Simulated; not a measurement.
# HgRe2Br2, a composed functional: a self-consistent calculation at fixed positions

Program: an electronic-structure code (development build), plane waves with its own PAW datasets. The cell is a known structure type with other elements put in, at an estimated volume. It was generated, and needn't be a real material.

## Input

Lengths are in Å, energies in eV and positions fractional. Keys for the starting density, mixing and convergence are left out.

```yaml
crystal:
  lattice:
    - [4.32251079, 4.32251079, 0.0]
    - [4.32251079, -4.32251079, 0.0]
    - [0.0, 0.0, -4.32251079]
  atoms:
    - { symbol: Hg, position: [0.0, 0.0, 0.0] }
    - { symbol: Re, position: [0.25, 0.75, 0.0] }
    - { symbol: Re, position: [0.75, 0.25, 0.0] }
    - { symbol: Br, position: [0.25, 0.25, 0.5] }
    - { symbol: Br, position: [0.75, 0.75, 0.5] }
kpoints:
  mp_grid: { grid: [3, 3, 4], shift: [0.5, 0.5, 0.0] }
magnetization:
  spin_polarized: false
scf:
  occupations: { method: fermi_dirac }
  lower_state_search: "off"
hamiltonian:
  pseudopotentials: { kind: paw }
  xc: { exchange: { rpw86: 0.13, slater: 0.87 }, correlation: lda }
basis:
  ecutwfc: 420
```

## Result

- Free energy: -40320.0371 eV per cell, -8064.0074 eV per atom (its zero depends on the PAW datasets)
- Energy extrapolated to zero smearing: -40319.8295 eV per cell
- Valence electrons: 64
- k-points at the start of the run: 12
- Spin: not polarised

Electrons near each atom are the smooth valence density's integral over a sphere (radii in Å: Hg 1.40, Re 1.40, Br 1.40). The spheres may overlap, only waves up to 11 Å⁻¹ are summed, and the values aren't ionic charges.

| Atom | Electrons |
|---|---|
| Hg 1 | 19.54 |
| Re 2 | 13.46 |
| Re 3 | 13.46 |
| Br 4 | 5.88 |
| Br 5 | 5.88 |

Long-wave Fourier components of the smooth valence density, as its integral over the cell times exp(-iG·r), in electrons:

| h k l | d, Å | Re | Im |
|---|---|---|---|
| 0 1 0 | 6.113 | 17.7 | 0.00 |
| 1 0 0 | 6.113 | 17.7 | 0.00 |
| 0 0 1 | 4.322 | 28.2 | 0.00 |
| 1 1 0 | 4.322 | 28.2 | 0.00 |
| 1 -1 0 | 4.322 | 3.03 | 0.00 |
| 0 1 1 | 3.529 | 14.2 | 0.00 |
| 0 1 -1 | 3.529 | 14.2 | 0.00 |
| 1 0 1 | 3.529 | 14.2 | 0.00 |
| 1 0 -1 | 3.529 | 14.2 | 0.00 |
| 0 2 0 | 3.057 | -9.85 | 0.00 |
| 1 1 1 | 3.057 | 35.1 | 0.00 |
| 1 1 -1 | 3.057 | 35.1 | 0.00 |
| 1 -1 1 | 3.057 | -9.82 | 0.00 |
| 1 -1 -1 | 3.057 | -9.82 | 0.00 |

This state isn't known to be the ground state.
